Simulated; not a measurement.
# SnCs2F6, PBE: a self-consistent calculation at fixed positions

Program: an electronic-structure code (development build), plane waves with its own PAW datasets. The cell is a known structure type with other elements put in, at an estimated volume. It was generated, and needn't be a real material.

## Input

Lengths are in Å, energies in eV and positions fractional. Keys for the starting density, mixing and convergence are left out.

```yaml
crystal:
  lattice:
    - [0.0, 4.540568, 4.540568]
    - [4.540568, 0.0, 4.540568]
    - [4.540568, 4.540568, 0.0]
  atoms:
    - { symbol: Sn, position: [0.0, 0.0, 0.0] }
    - { symbol: Cs, position: [0.25, 0.25, 0.25] }
    - { symbol: Cs, position: [0.75, 0.75, 0.75] }
    - { symbol: F, position: [0.8, 0.2, 0.2] }
    - { symbol: F, position: [0.2, 0.8, 0.2] }
    - { symbol: F, position: [0.2, 0.8, 0.8] }
    - { symbol: F, position: [0.8, 0.2, 0.8] }
    - { symbol: F, position: [0.2, 0.2, 0.8] }
    - { symbol: F, position: [0.8, 0.8, 0.2] }
kpoints:
  mp_grid: { grid: [4, 4, 4], shift: [0.0, 0.0, 0.0] }
magnetization:
  spin_polarized: false
scf:
  occupations: { method: fermi_dirac }
  lower_state_search: "off"
hamiltonian:
  pseudopotentials: { kind: paw }
  xc: pbe
basis:
  ecutwfc: 420
```

## Result

- Free energy: -22221.2837 eV per cell, -2469.0315 eV per atom (its zero depends on the PAW datasets)
- Energy extrapolated to zero smearing: -22221.2837 eV per cell
- Valence electrons: 74
- k-points at the start of the run: 8
- Spin: not polarised

Electrons near each atom are the smooth valence density's integral over a sphere (radii in Å: Sn 1.40, Cs 1.40, F 0.96). The spheres may overlap, only waves up to 11 Å⁻¹ are summed, and the values aren't ionic charges.

| Atom | Electrons |
|---|---|
| Sn 1 | 14.80 |
| Cs 2 | 6.70 |
| Cs 3 | 6.70 |
| F 4 | 6.82 |
| F 5 | 6.82 |
| F 6 | 6.82 |
| F 7 | 6.82 |
| F 8 | 6.82 |
| F 9 | 6.82 |

Long-wave Fourier components of the smooth valence density, as the integral over the cell of the density times exp(-iG·r), in electrons:

| h k l | d, Å | Re | Im |
|---|---|---|---|
| 0 0 1 | 5.243 | 23.2 | 0.00 |
| 0 1 0 | 5.243 | 23.2 | 0.00 |
| 1 0 0 | 5.243 | 23.2 | 0.00 |
| 1 1 1 | 5.243 | 23.2 | 0.00 |
| 0 1 1 | 4.541 | 15.0 | 0.00 |
| 1 0 1 | 4.541 | 15.0 | 0.00 |
| 1 1 0 | 4.541 | 15.0 | 0.00 |
| 0 1 -1 | 3.211 | 8.25 | 0.00 |
| 1 0 -1 | 3.211 | 8.25 | 0.00 |
| 1 1 2 | 3.211 | 8.25 | 0.00 |
| 1 2 1 | 3.211 | 8.25 | 0.00 |
| 1 -1 0 | 3.211 | 8.25 | 0.00 |
| 2 1 1 | 3.211 | 8.25 | 0.00 |
| 1 1 -1 | 2.738 | 5.48 | 0.00 |

This state isn't known to be the ground state.
